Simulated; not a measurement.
# PtO8As2Cs, r2SCAN: a self-consistent calculation at fixed positions

Program: an electronic-structure code (development build), plane waves with its own PAW datasets. The cell is a known structure type with other elements put in, at an estimated volume. It was generated, and needn't be a real material.

## Input

Lengths are in Å, energies in eV and positions fractional. Keys for the starting density, mixing and convergence are left out.

```yaml
crystal:
  lattice:
    - [4.344331, 2.616404, 0.0]
    - [4.344331, -2.616404, 0.0]
    - [0.495266, 0.0, -8.830869]
  atoms:
    - { symbol: Pt, position: [0.0, 0.0, 0.5] }
    - { symbol: O, position: [0.7888, 0.7888, 0.5811] }
    - { symbol: O, position: [0.2112, 0.2112, 0.4189] }
    - { symbol: O, position: [0.6787, 0.6787, 0.851] }
    - { symbol: O, position: [0.3213, 0.3213, 0.149] }
    - { symbol: O, position: [0.3119, 0.7859, 0.6478] }
    - { symbol: O, position: [0.2141, 0.6881, 0.3522] }
    - { symbol: O, position: [0.6881, 0.2141, 0.3522] }
    - { symbol: O, position: [0.7859, 0.3119, 0.6478] }
    - { symbol: As, position: [0.6436, 0.6436, 0.6925] }
    - { symbol: As, position: [0.3564, 0.3564, 0.3075] }
    - { symbol: Cs, position: [0.0, 0.0, 0.0] }
kpoints:
  mp_grid: { grid: [4, 4, 2], shift: [0.0, 0.0, 0.5] }
magnetization:
  spin_polarized: false
scf:
  occupations: { method: gaussian, width: 0.2544 }
  lower_state_search: "off"
hamiltonian:
  pseudopotentials: { kind: paw }
  xc: r2scan
basis:
  ecutwfc: 500
```

## Result

- Free energy: -32487.1204 eV per cell, -2707.2600 eV per atom (its zero depends on the PAW datasets)
- Energy extrapolated to zero smearing: -32487.0360 eV per cell
- Valence electrons: 105
- k-points at the start of the run: 10
- Spin: not polarised

Electrons near each atom are the smooth valence density's integral over a sphere (radii in Å: Pt 1.40, O 0.95, As 1.40, Cs 1.40). The spheres may overlap, only waves up to 11 Å⁻¹ are summed, and the values aren't ionic charges.

| Atom | Electrons |
|---|---|
| Pt 1 | 17.58 |
| O 2 | 6.04 |
| O 3 | 6.04 |
| O 4 | 6.14 |
| O 5 | 6.14 |
| O 6 | 6.03 |
| O 7 | 6.03 |
| O 8 | 6.03 |
| O 9 | 6.03 |
| As 10 | 19.74 |
| As 11 | 19.74 |
| Cs 12 | 6.68 |

Long-wave Fourier components of the smooth valence density, as its integral over the cell times exp(-iG·r), in electrons:

| h k l | d, Å | Re | Im |
|---|---|---|---|
| 0 0 1 | 8.831 | -36.0 | 0.00 |
| 1 0 0 | 4.481 | 0.50 | 0.00 |
| 0 1 0 | 4.481 | 0.50 | 0.00 |
| 0 0 2 | 4.415 | -2.51 | 0.00 |
| 1 1 0 | 4.338 | 14.4 | 0.00 |
| 1 0 1 | 4.043 | -36.9 | 0.00 |
| 0 1 1 | 4.043 | -36.9 | 0.00 |
| 1 1 1 | 3.982 | 22.0 | 0.00 |
| 0 1 -1 | 3.950 | 22.3 | 0.00 |
| 1 0 -1 | 3.950 | 22.3 | 0.00 |
| 1 1 -1 | 3.810 | -45.9 | 0.00 |
| 0 1 2 | 3.192 | 37.0 | 0.00 |
| 1 0 2 | 3.192 | 37.0 | 0.00 |
| 1 1 2 | 3.185 | -1.53 | 0.00 |

This state isn't known to be the ground state.
